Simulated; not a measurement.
# K4FBr2, PBE: a self-consistent calculation at fixed positions

Program: an electronic-structure code (development build), plane waves with its own PAW datasets. The cell is a known structure type with other elements put in, then strained and with its atoms displaced. It was generated, and needn't be a real material.

## Input

Lengths are in Å, energies in eV and positions fractional. Keys for the starting density, mixing and convergence are left out.

```yaml
crystal:
  lattice:
    - [0.009484, 5.468326, -0.119383]
    - [5.104319, 0.009484, 0.008157]
    - [2.5438, 2.930649, -8.302261]
  atoms:
    - { symbol: K, position: [0.482048, 0.010997, 0.018163] }
    - { symbol: K, position: [0.000485, 0.502405, 0.993669] }
    - { symbol: K, position: [0.146562, 0.141562, 0.695053] }
    - { symbol: K, position: [0.848376, 0.879163, 0.325887] }
    - { symbol: F, position: [0.993375, 0.955947, 0.006448] }
    - { symbol: Br, position: [0.340407, 0.358701, 0.273792] }
    - { symbol: Br, position: [0.652915, 0.644044, 0.719405] }
kpoints:
  mp_grid: { grid: [4, 4, 3], shift: [0.0, 0.5, 0.0] }
magnetization:
  spin_polarized: false
scf:
  occupations: { method: fermi_dirac }
  lower_state_search: "off"
hamiltonian:
  pseudopotentials: { kind: paw }
  xc: pbe
basis:
  ecutwfc: 420
```

## Result

- Free energy: -12534.2520 eV per cell, -1790.6074 eV per atom (its zero depends on the PAW datasets)
- Energy extrapolated to zero smearing: -12534.2323 eV per cell
- Valence electrons: 57
- k-points at the start of the run: 24
- Spin: not polarised

Electrons near each atom are the smooth valence density's integral over a sphere (radii in Å: K 1.40, F 0.96, Br 1.40). The spheres may overlap, only waves up to 11 Å⁻¹ are summed, and the values aren't ionic charges.

| Atom | Electrons |
|---|---|
| K 1 | 7.84 |
| K 2 | 7.89 |
| K 3 | 7.83 |
| K 4 | 7.83 |
| F 5 | 6.70 |
| Br 6 | 6.06 |
| Br 7 | 6.06 |

Long-wave Fourier components of the smooth valence density, as its integral over the cell times exp(-iG·r), in electrons:

| h k l | d, Å | Re | Im |
|---|---|---|---|
| 0 0 1 | 8.241 | 14.3 | -0.49 |
| 1 0 1 | 5.258 | 5.92 | -0.41 |
| 1 0 0 | 5.118 | 9.03 | -0.53 |
| 0 1 0 | 4.880 | 9.10 | 0.88 |
| 0 1 1 | 4.871 | 4.86 | -0.69 |
| 0 0 2 | 4.120 | 1.79 | -0.69 |
| 1 0 2 | 3.965 | 0.98 | 2.79 |
| 1 0 -1 | 3.790 | 2.12 | -2.06 |
| 0 1 -1 | 3.745 | 1.68 | 2.29 |
| 1 1 1 | 3.737 | 13.5 | 0.92 |
| 0 1 2 | 3.733 | 0.93 | 1.64 |
| 1 -1 0 | 3.723 | 13.9 | -1.39 |
| 1 1 2 | 3.440 | -12.1 | 3.26 |
| 1 -1 1 | 3.436 | -9.38 | -2.38 |

This state isn't known to be the ground state.
